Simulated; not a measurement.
# Hg2Se2, PBE: a self-consistent calculation at fixed positions

Program: an electronic-structure code (development build), plane waves with its own PAW datasets. The cell is a known structure type with other elements put in, then strained and with its atoms displaced. It was generated, and needn't be a real material.

## Input

Lengths are in Å, energies in eV and positions fractional. Keys for the starting density, mixing and convergence are left out.

```yaml
crystal:
  lattice:
    - [2.842789, 2.804929, -0.00413]
    - [2.852848, -2.815128, -0.00781]
    - [1.06978, -0.009303, -11.329507]
  atoms:
    - { symbol: Hg, position: [0.779821, 0.793196, 0.362368] }
    - { symbol: Hg, position: [0.239035, 0.21838, 0.628591] }
    - { symbol: Se, position: [0.271007, 0.268578, 0.403316] }
    - { symbol: Se, position: [0.719256, 0.718224, 0.599506] }
kpoints:
  mp_grid: { grid: [5, 5, 2], shift: [0.5, 0.0, 0.5] }
magnetization:
  spin_polarized: false
scf:
  occupations: { method: fermi_dirac }
  lower_state_search: "off"
hamiltonian:
  pseudopotentials: { kind: paw }
  xc: pbe
basis:
  ecutwfc: 420
```

## Result

- Free energy: -38564.0580 eV per cell, -9641.0145 eV per atom (its zero depends on the PAW datasets)
- Energy extrapolated to zero smearing: -38564.0077 eV per cell
- Valence electrons: 72
- k-points at the start of the run: 25
- Spin: not polarised

Electrons near each atom are the smooth valence density's integral over a sphere (radii in Å: Hg 1.40, Se 1.40). The spheres may overlap, only waves up to 11 Å⁻¹ are summed, and the values aren't ionic charges.

| Atom | Electrons |
|---|---|
| Hg 1 | 18.49 |
| Hg 2 | 18.54 |
| Se 3 | 14.95 |
| Se 4 | 14.92 |

Long-wave Fourier components of the smooth valence density, as its integral over the cell times exp(-iG·r), in electrons:

| h k l | d, Å | Re | Im |
|---|---|---|---|
| 0 0 1 | 11.327 | -51.1 | -0.51 |
| 0 0 2 | 5.664 | 5.86 | -0.35 |
| 0 1 0 | 3.998 | 3.01 | -0.39 |
| 1 0 0 | 3.984 | -0.27 | -0.33 |
| 0 1 1 | 3.854 | 5.63 | -0.52 |
| 1 0 1 | 3.840 | 8.21 | -0.85 |
| 0 0 3 | 3.776 | 30.3 | 1.82 |
| 0 1 -1 | 3.691 | -8.15 | 2.49 |
| 1 0 -1 | 3.683 | -6.41 | 2.74 |
| 0 1 2 | 3.377 | -6.51 | -0.07 |
| 1 0 2 | 3.366 | -6.79 | 0.33 |
| 0 1 -2 | 3.165 | 2.44 | -3.60 |
| 1 0 -2 | 3.161 | 3.12 | -4.01 |
| 0 1 3 | 2.844 | -2.57 | 0.59 |

This state isn't known to be the ground state.
